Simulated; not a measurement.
# Au2S2, PBE: a self-consistent calculation at fixed positions

Program: an electronic-structure code (development build), plane waves with its own PAW datasets. The cell is a known structure type with other elements put in, then strained and with its atoms displaced. It was generated, and needn't be a real material.

## Input

Lengths are in Å, energies in eV and positions fractional. Keys for the starting density, mixing and convergence are left out.

```yaml
crystal:
  lattice:
    - [2.070275, 3.463571, -0.062266]
    - [-2.087378, 3.473446, -0.116749]
    - [0.069614, -0.132056, 5.262932]
  atoms:
    - { symbol: Au, position: [0.003721, 0.997443, 0.003803] }
    - { symbol: Au, position: [0.980212, 0.023245, 0.501885] }
    - { symbol: S, position: [0.34302, 0.306529, 0.248445] }
    - { symbol: S, position: [0.666212, 0.662033, 0.750276] }
kpoints:
  mp_grid: { grid: [5, 5, 4], shift: [0.5, 0.5, 0.0] }
magnetization:
  spin_polarized: false
scf:
  occupations: { method: fermi_dirac }
  lower_state_search: "off"
hamiltonian:
  pseudopotentials: { kind: paw }
  xc: pbe
basis:
  ecutwfc: 420
```

## Result

- Free energy: -28101.3069 eV per cell, -7025.3267 eV per atom (its zero depends on the PAW datasets)
- Energy extrapolated to zero smearing: -28101.2651 eV per cell
- Valence electrons: 50
- k-points at the start of the run: 51
- Spin: not polarised

Electrons near each atom are the smooth valence density's integral over a sphere (radii in Å: Au 1.40, S 1.32). The spheres may overlap, only waves up to 11 Å⁻¹ are summed, and the values aren't ionic charges.

| Atom | Electrons |
|---|---|
| Au 1 | 17.88 |
| Au 2 | 17.87 |
| S 3 | 5.19 |
| S 4 | 5.17 |

Long-wave Fourier components of the smooth valence density, as its integral over the cell times exp(-iG·r), in electrons:

| h k l | d, Å | Re | Im |
|---|---|---|---|
| 0 0 1 | 5.256 | 0.05 | -0.19 |
| 0 1 0 | 3.571 | 23.6 | -2.00 |
| 1 0 0 | 3.559 | 23.0 | 1.43 |
| 1 1 0 | 3.465 | 22.7 | -0.61 |
| 0 1 -1 | 3.023 | 4.66 | 2.48 |
| 1 1 -1 | 2.963 | -4.23 | 0.03 |
| 1 0 -1 | 2.952 | 4.30 | -1.69 |
| 1 0 1 | 2.942 | -4.14 | -1.73 |
| 0 1 1 | 2.889 | -4.14 | 1.25 |
| 1 1 1 | 2.828 | 3.90 | 0.31 |
| 0 0 2 | 2.628 | 16.7 | -0.77 |
| 0 1 -2 | 2.168 | 16.9 | -0.39 |
| 1 1 -2 | 2.147 | 16.9 | 0.39 |
| 1 0 -2 | 2.118 | 16.5 | 1.30 |

This state isn't known to be the ground state.
